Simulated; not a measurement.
# Lu2Zn2, PBE: a self-consistent calculation at fixed positions

Program: an electronic-structure code (development build), plane waves with its own PAW datasets. The cell is strained, with displaced atoms. It was generated, and needn't be a real material.

## Input

Lengths are in Å, energies in eV and positions fractional. Keys for the starting density, mixing and convergence are left out.

```yaml
crystal:
  lattice:
    - [3.504365, -0.000684, -3.545412]
    - [0.005582, 3.508135, 0.006266]
    - [3.492362, 0.011849, 3.533408]
  atoms:
    - { symbol: Lu, position: [0.031879, 0.919612, 0.960452] }
    - { symbol: Lu, position: [0.545175, 0.916186, 0.541295] }
    - { symbol: Zn, position: [0.046676, 0.567846, 0.540278] }
    - { symbol: Zn, position: [0.538651, 0.485473, 0.000671] }
kpoints:
  mp_grid: { grid: [4, 5, 4], shift: [0.5, 0.5, 0.5] }
magnetization:
  spin_polarized: false
scf:
  occupations: { method: fermi_dirac }
  lower_state_search: "off"
hamiltonian:
  pseudopotentials: { kind: paw }
  xc: pbe
basis:
  ecutwfc: 420
```

## Result

- Free energy: -36103.1364 eV per cell, -9025.7841 eV per atom (its zero depends on the PAW datasets)
- Energy extrapolated to zero smearing: -36103.0842 eV per cell
- Valence electrons: 74
- k-points at the start of the run: 40
- Spin: not polarised

Electrons near each atom are the smooth valence density's integral over a sphere (radii in Å: Lu 1.40, Zn 1.40). The spheres may overlap, only waves up to 11 Å⁻¹ are summed, and the values aren't ionic charges.

| Atom | Electrons |
|---|---|
| Lu 1 | 22.97 |
| Lu 2 | 22.91 |
| Zn 3 | 11.46 |
| Zn 4 | 11.32 |

Long-wave Fourier components of the smooth valence density, as its integral over the cell times exp(-iG·r), in electrons:

| h k l | d, Å | Re | Im |
|---|---|---|---|
| 1 0 0 | 4.985 | 0.30 | 1.22 |
| 0 0 1 | 4.968 | 0.39 | 13.3 |
| 1 0 -1 | 3.539 | 17.4 | -6.04 |
| 0 1 0 | 3.508 | 14.9 | 21.4 |
| 1 0 1 | 3.498 | 17.8 | -1.69 |
| 0 1 1 | 2.872 | -5.80 | 1.11 |
| 1 -1 0 | 2.869 | 0.85 | -2.54 |
| 1 1 0 | 2.869 | 1.70 | 5.17 |
| 0 1 -1 | 2.859 | 4.28 | -9.75 |
| 1 -1 -1 | 2.496 | 35.7 | -19.9 |
| 2 0 0 | 2.492 | 39.6 | -21.7 |
| 1 1 -1 | 2.487 | 42.5 | 3.66 |
| 0 0 2 | 2.484 | 40.4 | -3.99 |
| 1 1 1 | 2.481 | 39.5 | 0.34 |

This state isn't known to be the ground state.
